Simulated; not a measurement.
# Rh4YLi, r2SCAN: a self-consistent calculation at fixed positions

Program: an electronic-structure code (development build), plane waves with its own PAW datasets. The cell is a known structure type with other elements put in, at an estimated volume. It was generated, and needn't be a real material.

## Input

Lengths are in Å, energies in eV and positions fractional. Keys for the starting density, mixing and convergence are left out.

```yaml
crystal:
  lattice:
    - [4.009201, 0.0, 0.0]
    - [-2.0046, 3.472071, 0.0]
    - [0.0, 0.0, 6.381955]
  atoms:
    - { symbol: Rh, position: [0.6667, 0.3333, 0.22249] }
    - { symbol: Rh, position: [0.6666, 0.3333, 0.77751] }
    - { symbol: Rh, position: [0.3333, 0.6667, 0.30839] }
    - { symbol: Rh, position: [0.3334, 0.6667, 0.69161] }
    - { symbol: "Y", position: [0.0, 0.0, 0.0] }
    - { symbol: Li, position: [0.0, 0.0, 0.5] }
kpoints:
  mp_grid: { grid: [5, 5, 3], shift: [0.0, 0.0, 0.5] }
magnetization:
  spin_polarized: false
scf:
  occupations: { method: gaussian, width: 0.07 }
  lower_state_search: "off"
hamiltonian:
  pseudopotentials: { kind: paw }
  xc: r2scan
basis:
  ecutwfc: 500
```

## Result

- Free energy: -29725.6212 eV per cell, -4954.2702 eV per atom (its zero depends on the PAW datasets)
- Energy extrapolated to zero smearing: -29725.6122 eV per cell
- Valence electrons: 82
- k-points at the start of the run: 24
- Spin: not polarised

Electrons near each atom are the smooth valence density's integral over a sphere (radii in Å: Rh 1.40, Y 1.40, Li 1.40). The spheres may overlap, only waves up to 11 Å⁻¹ are summed, and the values aren't ionic charges.

| Atom | Electrons |
|---|---|
| Rh 1 | 16.74 |
| Rh 2 | 16.74 |
| Rh 3 | 16.72 |
| Rh 4 | 16.72 |
| Y 5 | 9.26 |
| Li 6 | 3.20 |

Long-wave Fourier components of the smooth valence density, as its integral over the cell times exp(-iG·r), in electrons:

| h k l | d, Å | Re | Im |
|---|---|---|---|
| 0 0 1 | 6.382 | 0.78 | 0.00 |
| 0 1 0 | 3.472 | -15.7 | -0.04 |
| 1 0 0 | 3.472 | -15.7 | 0.04 |
| 1 -1 0 | 3.472 | -15.7 | -0.04 |
| 0 0 2 | 3.191 | -30.2 | 0.00 |
| 0 1 1 | 3.050 | 5.46 | -10.0 |
| 0 1 -1 | 3.050 | 5.46 | -10.0 |
| 1 0 1 | 3.050 | 5.46 | 9.99 |
| 1 0 -1 | 3.050 | 5.46 | 10.0 |
| 1 -1 1 | 3.050 | 5.46 | -9.99 |
| 1 -1 -1 | 3.050 | 5.46 | -10.0 |
| 0 1 2 | 2.349 | 19.4 | 2.82 |
| 0 1 -2 | 2.349 | 19.4 | 2.82 |
| 1 0 2 | 2.349 | 19.4 | -2.82 |

This state isn't known to be the ground state.
